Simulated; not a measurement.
# O4Rb2Sm2, r2SCAN: a self-consistent calculation at fixed positions

Program: an electronic-structure code (development build), plane waves with its own PAW datasets. The cell is a known structure type with other elements put in, at an estimated volume. It was generated, and needn't be a real material.

## Input

Lengths are in Å, energies in eV and positions fractional. Keys for the starting density, mixing and convergence are left out.

```yaml
crystal:
  lattice:
    - [1.79614868, 3.11101752, 0.0]
    - [-1.79614868, 3.11101752, 0.0]
    - [0.0, 0.0, 13.51811846]
  atoms:
    - { symbol: O, position: [0.3333, 0.3334, 0.43] }
    - { symbol: O, position: [0.6666, 0.6667, 0.93] }
    - { symbol: O, position: [0.3333, 0.3334, 0.07] }
    - { symbol: O, position: [0.6667, 0.6667, 0.57] }
    - { symbol: Rb, position: [0.6667, 0.6666, 0.25] }
    - { symbol: Rb, position: [0.3334, 0.3333, 0.75] }
    - { symbol: Sm, position: [0.0, 0.0, 0.5] }
    - { symbol: Sm, position: [0.0, 0.0, 0.0] }
kpoints:
  mp_grid: { grid: [6, 6, 2], shift: [0.0, 0.0, 0.0] }
magnetization:
  spin_polarized: false
scf:
  occupations: { method: fermi_dirac }
  lower_state_search: standard
hamiltonian:
  pseudopotentials: { kind: paw }
  xc: r2scan
basis:
  ecutwfc: 500
```

## Result

- Free energy: -25346.9184 eV per cell, -3168.3648 eV per atom (its zero depends on the PAW datasets)
- Energy extrapolated to zero smearing: -25346.6609 eV per cell
- Valence electrons: 74
- k-points at the start of the run: 40
- Spin: not polarised

Electrons near each atom are the smooth valence density's integral over a sphere (radii in Å: O 0.95, Rb 1.40, Sm 1.40). The spheres may overlap, only waves up to 11 Å⁻¹ are summed, and the values aren't ionic charges.

| Atom | Electrons |
|---|---|
| O 1 | 5.70 |
| O 2 | 5.70 |
| O 3 | 5.70 |
| O 4 | 5.70 |
| Rb 5 | 7.47 |
| Rb 6 | 7.47 |
| Sm 7 | 13.91 |
| Sm 8 | 13.91 |

Long-wave Fourier components of the smooth valence density, as the integral over the cell of the density times exp(-iG·r), in electrons:

| h k l | d, Å | Re | Im |
|---|---|---|---|
| 0 0 2 | 6.759 | 27.8 | 0.00 |
| 0 0 4 | 3.380 | 24.8 | 0.00 |
| 0 1 0 | 3.111 | 4.02 | 0.00 |
| 1 0 0 | 3.111 | 4.02 | 0.00 |
| 1 1 0 | 3.111 | 4.02 | 0.00 |
| 0 1 1 | 3.032 | 0.42 | 0.00 |
| 0 1 -1 | 3.032 | -0.42 | 0.00 |
| 1 0 1 | 3.032 | 0.41 | 0.00 |
| 1 0 -1 | 3.032 | -0.42 | 0.00 |
| 1 1 1 | 3.032 | -0.41 | 0.00 |
| 1 1 -1 | 3.032 | 0.42 | 0.00 |
| 0 1 2 | 2.826 | 14.7 | 0.00 |
| 0 1 -2 | 2.826 | 14.7 | 0.00 |
| 1 0 2 | 2.826 | 14.7 | 0.00 |

This state isn't known to be the ground state. Spin polarisation was switched off, and a magnetic state may lie much lower.
